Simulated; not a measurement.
# Y3Ag3Zn3, r2SCAN: a self-consistent calculation at fixed positions

Program: an electronic-structure code (development build), plane waves with its own PAW datasets. The cell is a known structure type with other elements put in, then strained and with its atoms displaced. It was generated, and needn't be a real material.

## Input

Lengths are in Å, energies in eV and positions fractional. Keys for the starting density, mixing and convergence are left out.

```yaml
crystal:
  lattice:
    - [3.686788, 6.500248, 0.188321]
    - [-3.9575, 6.656544, 0.052027]
    - [0.073618, 0.074952, 4.197474]
  atoms:
    - { symbol: "Y", position: [0.593879, 0.406861, 0.519143] }
    - { symbol: "Y", position: [0.412684, 0.998341, 0.505216] }
    - { symbol: "Y", position: [6.9e-05, 0.596364, 0.502198] }
    - { symbol: Ag, position: [0.32717, 0.338261, 0.004831] }
    - { symbol: Ag, position: [0.65539, 0.676225, 0.992442] }
    - { symbol: Ag, position: [0.996939, 0.00524, 0.486113] }
    - { symbol: Zn, position: [0.247717, 0.745027, 0.008895] }
    - { symbol: Zn, position: [0.758313, 0.990212, 0.989909] }
    - { symbol: Zn, position: [0.996309, 0.243811, 0.013953] }
kpoints:
  mp_grid: { grid: [3, 3, 4], shift: [0.0, 0.0, 0.5] }
magnetization:
  spin_polarized: false
scf:
  occupations: { method: gaussian, width: 0.0812 }
  lower_state_search: "off"
hamiltonian:
  pseudopotentials: { kind: paw }
  xc: r2scan
basis:
  ecutwfc: 500
```

## Result

- Free energy: -44370.2361 eV per cell, -4930.0262 eV per atom (its zero depends on the PAW datasets)
- Energy extrapolated to zero smearing: -44370.2228 eV per cell
- Valence electrons: 126
- k-points at the start of the run: 18
- Spin: not polarised

Electrons near each atom are the smooth valence density's integral over a sphere (radii in Å: Y 1.40, Ag 1.40, Zn 1.40). The spheres may overlap, only waves up to 11 Å⁻¹ are summed, and the values aren't ionic charges.

| Atom | Electrons |
|---|---|
| Y 1 | 8.68 |
| Y 2 | 8.68 |
| Y 3 | 8.67 |
| Ag 4 | 18.13 |
| Ag 5 | 18.14 |
| Ag 6 | 18.13 |
| Zn 7 | 11.10 |
| Zn 8 | 11.11 |
| Zn 9 | 11.08 |

Long-wave Fourier components of the smooth valence density, as its integral over the cell times exp(-iG·r), in electrons:

| h k l | d, Å | Re | Im |
|---|---|---|---|
| 0 1 0 | 6.726 | 5.56 | 1.13 |
| 1 1 0 | 6.571 | 5.55 | 0.44 |
| 1 0 0 | 6.485 | 5.08 | -0.09 |
| 0 0 1 | 4.193 | 23.6 | -0.66 |
| 1 2 0 | 3.870 | 24.4 | 2.93 |
| 1 -1 0 | 3.818 | 27.0 | 9.70 |
| 2 1 0 | 3.733 | 27.6 | -3.46 |
| 1 0 1 | 3.603 | -17.0 | -4.00 |
| 1 1 1 | 3.596 | -14.7 | -1.11 |
| 0 1 -1 | 3.579 | -13.6 | 2.73 |
| 0 1 1 | 3.538 | -15.5 | 0.24 |
| 1 1 -1 | 3.477 | -13.7 | 1.73 |
| 1 0 -1 | 3.445 | -12.1 | 1.81 |
| 0 2 0 | 3.363 | 0.41 | 0.27 |

This state isn't known to be the ground state.
